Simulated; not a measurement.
# N8, r2SCAN: a self-consistent calculation at fixed positions

Program: an electronic-structure code (development build), plane waves with its own PAW datasets. The cell is strained, with displaced atoms. It was generated, and needn't be a real material.

## Input

Lengths are in Å, energies in eV and positions fractional. Keys for the starting density, mixing and convergence are left out.

```yaml
crystal:
  lattice:
    - [5.85078627, -0.02791931, 0.02908865]
    - [-0.02791931, 5.74153474, 0.00872385]
    - [0.02908865, 0.00872385, 5.85177151]
  atoms:
    - { symbol: "N", position: [0.05511839, 0.05646954, 0.0552581] }
    - { symbol: "N", position: [0.44756776, 0.94559603, 0.55257783] }
    - { symbol: "N", position: [0.55256541, 0.4470578, 0.94477026] }
    - { symbol: "N", position: [0.94628454, 0.55541416, 0.44692502] }
    - { symbol: "N", position: [0.94385829, 0.94750094, 0.9486784] }
    - { symbol: "N", position: [0.55368045, 0.05647585, 0.44529689] }
    - { symbol: "N", position: [0.44720537, 0.55558523, 0.05637033] }
    - { symbol: "N", position: [0.05588107, 0.44418597, 0.55224776] }
kpoints:
  mp_grid: { grid: [3, 3, 3], shift: [0.5, 0.0, 0.5] }
magnetization:
  spin_polarized: false
scf:
  occupations: { method: fermi_dirac, width: 0.0473 }
  lower_state_search: "off"
hamiltonian:
  pseudopotentials: { kind: paw }
  xc: r2scan
basis:
  ecutwfc: 500
```

## Result

- Free energy: -3078.6037 eV per cell, -384.8255 eV per atom (its zero depends on the PAW datasets)
- Energy extrapolated to zero smearing: -3078.6037 eV per cell
- Valence electrons: 40
- k-points at the start of the run: 14
- Spin: not polarised

Electrons near each atom are the smooth valence density's integral over a sphere (radii in Å: N 1.02). The spheres may overlap, only waves up to 11 Å⁻¹ are summed, and the values aren't ionic charges.

| Atom | Electrons |
|---|---|
| N 1 | 5.53 |
| N 2 | 5.61 |
| N 3 | 5.55 |
| N 4 | 5.52 |
| N 5 | 5.53 |
| N 6 | 5.61 |
| N 7 | 5.55 |
| N 8 | 5.52 |

Long-wave Fourier components of the smooth valence density, as its integral over the cell times exp(-iG·r), in electrons:

| h k l | d, Å | Re | Im |
|---|---|---|---|
| 0 0 1 | 5.851 | -0.06 | -0.21 |
| 1 0 0 | 5.850 | -0.10 | 0.00 |
| 0 1 0 | 5.741 | 0.00 | -0.10 |
| 1 0 1 | 4.158 | -0.04 | 0.01 |
| 1 -1 0 | 4.118 | 0.11 | 0.21 |
| 1 0 -1 | 4.117 | 0.06 | 0.11 |
| 0 1 1 | 4.104 | 0.06 | -0.05 |
| 0 1 -1 | 4.092 | 0.03 | 0.11 |
| 1 1 0 | 4.078 | -0.05 | -0.01 |
| 1 -1 1 | 3.375 | 23.5 | 0.10 |
| 1 1 1 | 3.360 | 23.4 | -0.19 |
| 1 -1 -1 | 3.360 | 23.4 | 0.13 |
| 1 1 -1 | 3.332 | 23.3 | -0.12 |
| 0 0 2 | 2.926 | 19.5 | -0.06 |

This state isn't known to be the ground state.
